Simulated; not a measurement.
# CdRh, PBE: a self-consistent calculation at fixed positions

Program: an electronic-structure code (development build), plane waves with its own PAW datasets. The cell is a known structure type with other elements put in, then strained and with its atoms displaced. It was generated, and needn't be a real material.

## Input

Lengths are in Å, energies in eV and positions fractional. Keys for the starting density, mixing and convergence are left out.

```yaml
crystal:
  lattice:
    - [-0.038002, 2.440531, 2.325899]
    - [2.408681, 0.02605, 2.261847]
    - [2.503522, 2.47132, -0.068791]
  atoms:
    - { symbol: Cd, position: [0.006125, 0.036578, 0.971153] }
    - { symbol: Rh, position: [0.529989, 0.541858, 0.440306] }
kpoints:
  mp_grid: { grid: [6, 7, 6], shift: [0.5, 0.5, 0.0] }
magnetization:
  spin_polarized: false
scf:
  occupations: { method: fermi_dirac }
  lower_state_search: "off"
hamiltonian:
  pseudopotentials: { kind: paw }
  xc: pbe
basis:
  ecutwfc: 420
```

## Result

- Free energy: -14654.3342 eV per cell, -7327.1671 eV per atom (its zero depends on the PAW datasets)
- Energy extrapolated to zero smearing: -14654.3119 eV per cell
- Valence electrons: 37
- k-points at the start of the run: 126
- Spin: not polarised

Electrons near each atom are the smooth valence density's integral over a sphere (radii in Å: Cd 1.40, Rh 1.40). The spheres may overlap, only waves up to 11 Å⁻¹ are summed, and the values aren't ionic charges.

| Atom | Electrons |
|---|---|
| Cd 1 | 19.70 |
| Rh 2 | 16.87 |

Long-wave Fourier components of the smooth valence density, as its integral over the cell times exp(-iG·r), in electrons:

| h k l | d, Å | Re | Im |
|---|---|---|---|
| 0 0 1 | 2.860 | 3.17 | -1.45 |
| 1 0 0 | 2.814 | 2.83 | 1.42 |
| 1 1 1 | 2.752 | 2.63 | -0.34 |
| 0 1 0 | 2.715 | 2.66 | -0.29 |
| 0 1 1 | 2.472 | 20.3 | 0.44 |
| 1 0 1 | 2.442 | 19.9 | 3.25 |
| 1 1 0 | 2.326 | 17.9 | -6.49 |
| 1 1 2 | 1.758 | 12.8 | 2.31 |
| 1 0 -1 | 1.742 | 11.9 | -4.49 |
| 1 -1 0 | 1.718 | 12.4 | 1.80 |
| 0 1 -1 | 1.685 | 10.6 | -5.83 |
| 2 1 1 | 1.683 | 11.9 | -2.20 |
| 1 2 1 | 1.649 | 11.1 | -3.74 |
| 0 1 2 | 1.514 | 2.47 | -1.04 |

This state isn't known to be the ground state.
